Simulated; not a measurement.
# In5YbRh, PBE +U: a self-consistent calculation at fixed positions

Program: an electronic-structure code (development build), plane waves with its own PAW datasets. The cell is strained, with displaced atoms. It was generated, and needn't be a real material.

## Input

Lengths are in Å, energies in eV and positions fractional. Keys for the starting density, mixing and convergence are left out.

```yaml
crystal:
  lattice:
    - [4.489995, 0.014184, -0.053637]
    - [0.014184, 4.375657, 0.008077]
    - [-0.086866, 0.013081, 7.320594]
  atoms:
    - { symbol: In, position: [0.51579, 0.583247, 0.962546] }
    - { symbol: Yb, position: [0.005561, 0.977356, 0.999418] }
    - { symbol: Rh, position: [0.933207, 0.984239, 0.483996] }
    - { symbol: In, position: [0.488461, 0.945781, 0.334784] }
    - { symbol: In, position: [0.995019, 0.455985, 0.363114] }
    - { symbol: In, position: [0.452099, 0.968539, 0.726981] }
    - { symbol: In, position: [0.974321, 0.488107, 0.694608] }
kpoints:
  mp_grid: { grid: [4, 4, 3], shift: [0.0, 0.0, 0.5] }
magnetization:
  spin_polarized: false
scf:
  occupations: { method: fermi_dirac }
hamiltonian:
  pseudopotentials: { kind: paw }
  xc: pbe
  hubbard:
    projectors: all-electron-ortho-atomic
    sites:
      - { species: Rh, l: d, u_eff: 1.97 }
      - { species: Yb, l: f, u_eff: 3.05 }
basis:
  ecutwfc: 420
```

## Result

- Free energy: -48183.0213 eV per cell, -6883.2888 eV per atom (its zero depends on the PAW datasets)
- Energy extrapolated to zero smearing: -48182.9721 eV per cell
- Valence electrons: 106
- k-points at the start of the run: 26
- Spin: not polarised

Electrons near each atom are the smooth valence density's integral over a sphere (radii in Å: In 1.40, Yb 1.40, Rh 1.40). The spheres may overlap, only waves up to 11 Å⁻¹ are summed, and the values aren't ionic charges.

| Atom | Electrons |
|---|---|
| In 1 | 11.77 |
| Yb 2 | 22.26 |
| Rh 3 | 17.00 |
| In 4 | 11.81 |
| In 5 | 11.99 |
| In 6 | 11.78 |
| In 7 | 11.80 |

Eigenvalues of the Hubbard occupation matrices (for one spin):

- Yb 2 4f: 0.98 0.98 0.98 0.99 0.99 0.99 0.99
- Rh 3 4d: 0.83 0.85 0.85 0.90 0.91

Long-wave Fourier components of the smooth valence density, as its integral over the cell times exp(-iG·r), in electrons:

| h k l | d, Å | Re | Im |
|---|---|---|---|
| 0 0 1 | 7.319 | -1.21 | 4.83 |
| 1 0 0 | 4.489 | 22.9 | 4.18 |
| 0 1 0 | 4.376 | 24.2 | 10.8 |
| 1 0 -1 | 3.868 | -6.27 | -2.55 |
| 1 0 1 | 3.787 | -3.62 | -7.36 |
| 0 1 1 | 3.762 | -0.04 | 2.37 |
| 0 1 -1 | 3.749 | 2.60 | 9.29 |
| 0 0 2 | 3.659 | 17.6 | 14.9 |
| 1 1 0 | 3.143 | 3.69 | -8.35 |
| 1 -1 0 | 3.123 | 3.58 | 6.25 |
| 1 1 -1 | 2.903 | 21.6 | -2.13 |
| 1 -1 -1 | 2.893 | 20.1 | -3.05 |
| 1 1 1 | 2.874 | 26.3 | -5.06 |
| 1 0 -2 | 2.870 | 23.3 | 8.65 |

This state isn't known to be the ground state.
